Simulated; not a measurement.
# Na3F3O3Mo, PBE: a self-consistent calculation at fixed positions

Program: an electronic-structure code (development build), plane waves with its own PAW datasets. The cell is strained, with displaced atoms. It was generated, and needn't be a real material.

## Input

Lengths are in Å, energies in eV and positions fractional. Keys for the starting density, mixing and convergence are left out.

```yaml
crystal:
  lattice:
    - [0.000326, -3.196177, 4.625994]
    - [2.730464, -1.70781, -4.6247]
    - [5.833922, -0.020112, -0.013569]
  atoms:
    - { symbol: Na, position: [0.236888, 0.455053, 0.297124] }
    - { symbol: F, position: [0.782658, 0.92471, 0.724199] }
    - { symbol: F, position: [0.353809, 0.154227, 0.702613] }
    - { symbol: F, position: [0.120806, 0.452885, 0.702457] }
    - { symbol: O, position: [0.245525, 0.158178, 0.152247] }
    - { symbol: O, position: [0.680975, 0.920892, 0.216131] }
    - { symbol: O, position: [0.939682, 0.608727, 0.12608] }
    - { symbol: Mo, position: [0.976821, 0.003586, 0.994474] }
    - { symbol: Na, position: [0.773138, 0.501858, 0.777785] }
    - { symbol: Na, position: [0.504282, 0.026704, 0.457857] }
kpoints:
  mp_grid: { grid: [4, 5, 4], shift: [0.0, 0.5, 0.0] }
magnetization:
  spin_polarized: false
scf:
  occupations: { method: fermi_dirac }
  lower_state_search: "off"
hamiltonian:
  pseudopotentials: { kind: paw }
  xc: pbe
basis:
  ecutwfc: 420
```

## Result

- Free energy: -13550.3291 eV per cell, -1355.0329 eV per atom (its zero depends on the PAW datasets)
- Energy extrapolated to zero smearing: -13550.3291 eV per cell
- Valence electrons: 80
- k-points at the start of the run: 42
- Spin: not polarised

Electrons near each atom are the smooth valence density's integral over a sphere (radii in Å: Na 1.40, F 0.96, O 0.95, Mo 1.40). The spheres may overlap, only waves up to 11 Å⁻¹ are summed, and the values aren't ionic charges.

| Atom | Electrons |
|---|---|
| Na 1 | 8.41 |
| F 2 | 6.75 |
| F 3 | 6.72 |
| F 4 | 6.77 |
| O 5 | 5.68 |
| O 6 | 5.69 |
| O 7 | 5.66 |
| Mo 8 | 13.74 |
| Na 9 | 8.37 |
| Na 10 | 8.48 |

Long-wave Fourier components of the smooth valence density, as its integral over the cell times exp(-iG·r), in electrons:

| h k l | d, Å | Re | Im |
|---|---|---|---|
| 0 0 1 | 4.817 | 5.43 | 3.45 |
| 0 1 1 | 4.628 | 6.08 | 0.70 |
| 1 -1 0 | 4.621 | 8.21 | 2.75 |
| 1 0 0 | 4.596 | 9.08 | -0.12 |
| 1 -1 -1 | 4.047 | 7.12 | -5.59 |
| 1 0 1 | 4.046 | 9.49 | 8.80 |
| 0 1 0 | 4.022 | 8.75 | -6.12 |
| 0 1 2 | 2.914 | 16.2 | -0.63 |
| 1 -1 1 | 2.901 | 21.6 | -4.21 |
| 1 0 -1 | 2.890 | 24.4 | 2.11 |
| 1 -2 -1 | 2.818 | 13.4 | 1.06 |
| 2 -1 0 | 2.811 | 11.9 | 1.81 |
| 1 1 1 | 2.806 | 17.3 | -3.52 |
| 1 0 2 | 2.492 | -2.68 | -5.91 |

This state isn't known to be the ground state.
